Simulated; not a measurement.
# Sr2F12Cr2, r2SCAN +U: a self-consistent calculation at fixed positions

Program: an electronic-structure code (development build), plane waves with its own PAW datasets. The cell is a slab in vacuum. It was generated, and needn't be a real material.

## Input

Lengths are in Å, energies in eV and positions fractional. Keys for the starting density, mixing and convergence are left out.

```yaml
crystal:
  lattice:
    - [4.570947, 0.0, 0.0]
    - [-0.660384, -4.517228, 0.0]
    - [0.0, 0.0, 19.007622]
  atoms:
    - { symbol: Sr, position: [0.476336, 0.49158, 0.026248] }
    - { symbol: Sr, position: [0.26466, 0.331812, 0.261946] }
    - { symbol: F, position: [0.073207, 0.772935, 0.205653] }
    - { symbol: F, position: [0.926798, 0.622592, 0.453394] }
    - { symbol: F, position: [0.685549, 0.122234, 0.206509] }
    - { symbol: F, position: [0.558199, 0.942978, 0.445569] }
    - { symbol: F, position: [0.159511, 0.191735, 0.121009] }
    - { symbol: F, position: [0.991266, 0.049942, 0.360662] }
    - { symbol: F, position: [0.693602, 0.092026, 0.07709] }
    - { symbol: F, position: [0.467195, 0.89627, 0.322118] }
    - { symbol: F, position: [0.58559, 0.659863, 0.165052] }
    - { symbol: F, position: [0.391731, 0.481705, 0.405007] }
    - { symbol: F, position: [0.041992, 0.703235, 0.086255] }
    - { symbol: F, position: [0.851119, 0.512106, 0.322122] }
    - { symbol: Cr, position: [0.870575, 0.890573, 0.151172] }
    - { symbol: Cr, position: [0.697793, 0.756136, 0.385925] }
kpoints:
  mp_grid: { grid: [4, 4, 1], shift: [0.5, 0.5, 0.0] }
magnetization:
  spin_polarized: false
scf:
  occupations: { method: fermi_dirac }
  lower_state_search: "off"
hamiltonian:
  pseudopotentials: { kind: paw }
  xc: r2scan
  hubbard:
    projectors: all-electron-ortho-atomic
    sites: [{ species: Cr, l: d, u: 2.97, j: 0.68 }]
basis:
  ecutwfc: 500
```

## Result

- Free energy: -23595.5946 eV per cell, -1474.7247 eV per atom (its zero depends on the PAW datasets)
- Energy extrapolated to zero smearing: -23595.4040 eV per cell
- Valence electrons: 132
- k-points at the start of the run: 8
- Spin: not polarised

Electrons near each atom are the smooth valence density's integral over a sphere (radii in Å: Sr 1.40, F 0.96, Cr 1.40). The spheres may overlap, only waves up to 11 Å⁻¹ are summed, and the values aren't ionic charges.

| Atom | Electrons |
|---|---|
| Sr 1 | 7.90 |
| Sr 2 | 7.96 |
| F 3 | 6.98 |
| F 4 | 6.67 |
| F 5 | 6.80 |
| F 6 | 6.78 |
| F 7 | 6.79 |
| F 8 | 6.74 |
| F 9 | 6.77 |
| F 10 | 6.78 |
| F 11 | 6.95 |
| F 12 | 6.72 |
| F 13 | 6.82 |
| F 14 | 6.76 |
| Cr 15 | 17.79 |
| Cr 16 | 16.28 |

Eigenvalues of the Hubbard occupation matrices (for one spin):

- Cr 15 3d: 0.21 0.25 0.30 0.41 0.91
- Cr 16 3d: 0.29 0.32 0.35 0.37 0.65

Long-wave Fourier components of the smooth valence density, as its integral over the cell times exp(-iG·r), in electrons:

| h k l | d, Å | Re | Im |
|---|---|---|---|
| 0 0 1 | 19.008 | 1.20 | -88.7 |
| 0 0 2 | 9.504 | -6.53 | -0.91 |
| 0 0 3 | 6.336 | -4.41 | -37.5 |
| 0 0 4 | 4.752 | -28.0 | 10.2 |
| 1 0 0 | 4.523 | 0.97 | 21.5 |
| 0 1 0 | 4.517 | 7.00 | 23.9 |
| 1 0 1 | 4.400 | 19.5 | -9.11 |
| 1 0 -1 | 4.400 | -7.77 | 0.08 |
| 0 1 1 | 4.395 | 18.7 | -18.3 |
| 0 1 -1 | 4.395 | -10.9 | -0.30 |
| 1 0 2 | 4.084 | -9.49 | -10.6 |
| 1 0 -2 | 4.084 | -5.34 | 15.6 |
| 0 1 2 | 4.080 | -13.7 | -6.86 |
| 0 1 -2 | 4.080 | -2.20 | 14.0 |

This state isn't known to be the ground state.
